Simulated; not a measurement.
# N4P2Li2In3La, PBE: a self-consistent calculation at fixed positions

Program: an electronic-structure code (development build), plane waves with its own PAW datasets. The cell is a stack of two films. It was generated, and needn't be a real material.

## Input

Lengths are in Å, energies in eV and positions fractional. Keys for the starting density, mixing and convergence are left out.

```yaml
crystal:
  lattice:
    - [4.625956, 0.065391, 0.00367]
    - [-0.065391, -4.399754, -0.162287]
    - [0.007017, 0.310317, 9.208576]
  atoms:
    - { symbol: "N", position: [0.910862, 0.813425, 0.052827] }
    - { symbol: "N", position: [0.044924, 0.398205, 0.24435] }
    - { symbol: "N", position: [0.573837, 0.308693, 0.038397] }
    - { symbol: "N", position: [0.456745, 0.746747, 0.25602] }
    - { symbol: P, position: [0.754878, 0.561235, 0.129373] }
    - { symbol: P, position: [0.249871, 0.5427, 0.339025] }
    - { symbol: Li, position: [0.265555, 0.051435, 0.157066] }
    - { symbol: Li, position: [0.738952, 0.061415, 0.325369] }
    - { symbol: In, position: [0.43912, 0.631742, 0.606453] }
    - { symbol: In, position: [0.413046, 0.133466, 0.852277] }
    - { symbol: In, position: [0.946871, 0.611713, 0.849245] }
    - { symbol: La, position: [0.993816, 0.154088, 0.585962] }
kpoints:
  mp_grid: { grid: [4, 4, 2], shift: [0.0, 0.5, 0.5] }
magnetization:
  spin_polarized: false
scf:
  occupations: { method: fermi_dirac }
  lower_state_search: "off"
hamiltonian:
  pseudopotentials: { kind: paw }
  xc: pbe
basis:
  ecutwfc: 420
```

## Result

- Free energy: -26498.6090 eV per cell, -2208.2174 eV per atom (its zero depends on the PAW datasets)
- Energy extrapolated to zero smearing: -26498.5529 eV per cell
- Valence electrons: 86
- k-points at the start of the run: 16
- Spin: not polarised

Electrons near each atom are the smooth valence density's integral over a sphere (radii in Å: N 1.02, P 1.39, Li 1.40, In 1.40, La 1.40). The spheres may overlap, only waves up to 11 Å⁻¹ are summed, and the values aren't ionic charges.

| Atom | Electrons |
|---|---|
| N 1 | 5.21 |
| N 2 | 5.42 |
| N 3 | 5.17 |
| N 4 | 5.23 |
| P 5 | 7.12 |
| P 6 | 7.37 |
| Li 7 | 3.56 |
| Li 8 | 3.04 |
| In 9 | 11.64 |
| In 10 | 11.69 |
| In 11 | 11.67 |
| La 12 | 8.36 |

Long-wave Fourier components of the smooth valence density, as its integral over the cell times exp(-iG·r), in electrons:

| h k l | d, Å | Re | Im |
|---|---|---|---|
| 0 0 1 | 9.191 | 6.74 | 7.90 |
| 1 0 0 | 4.625 | -2.09 | -3.75 |
| 0 0 2 | 4.595 | -5.58 | -2.21 |
| 0 1 0 | 4.390 | -8.63 | 2.81 |
| 1 0 -1 | 4.131 | 0.09 | 8.03 |
| 1 0 1 | 4.131 | 4.19 | 5.24 |
| 0 1 -1 | 4.075 | 0.60 | -2.66 |
| 0 1 1 | 3.857 | 2.60 | -1.49 |
| 0 1 -2 | 3.292 | -1.22 | -3.74 |
| 1 0 -2 | 3.260 | -1.49 | 2.24 |
| 1 0 2 | 3.260 | 0.61 | 8.25 |
| 1 -1 0 | 3.231 | -1.12 | -2.73 |
| 1 1 0 | 3.139 | -6.02 | -0.23 |
| 1 -1 1 | 3.099 | 6.85 | -25.4 |

This state isn't known to be the ground state.
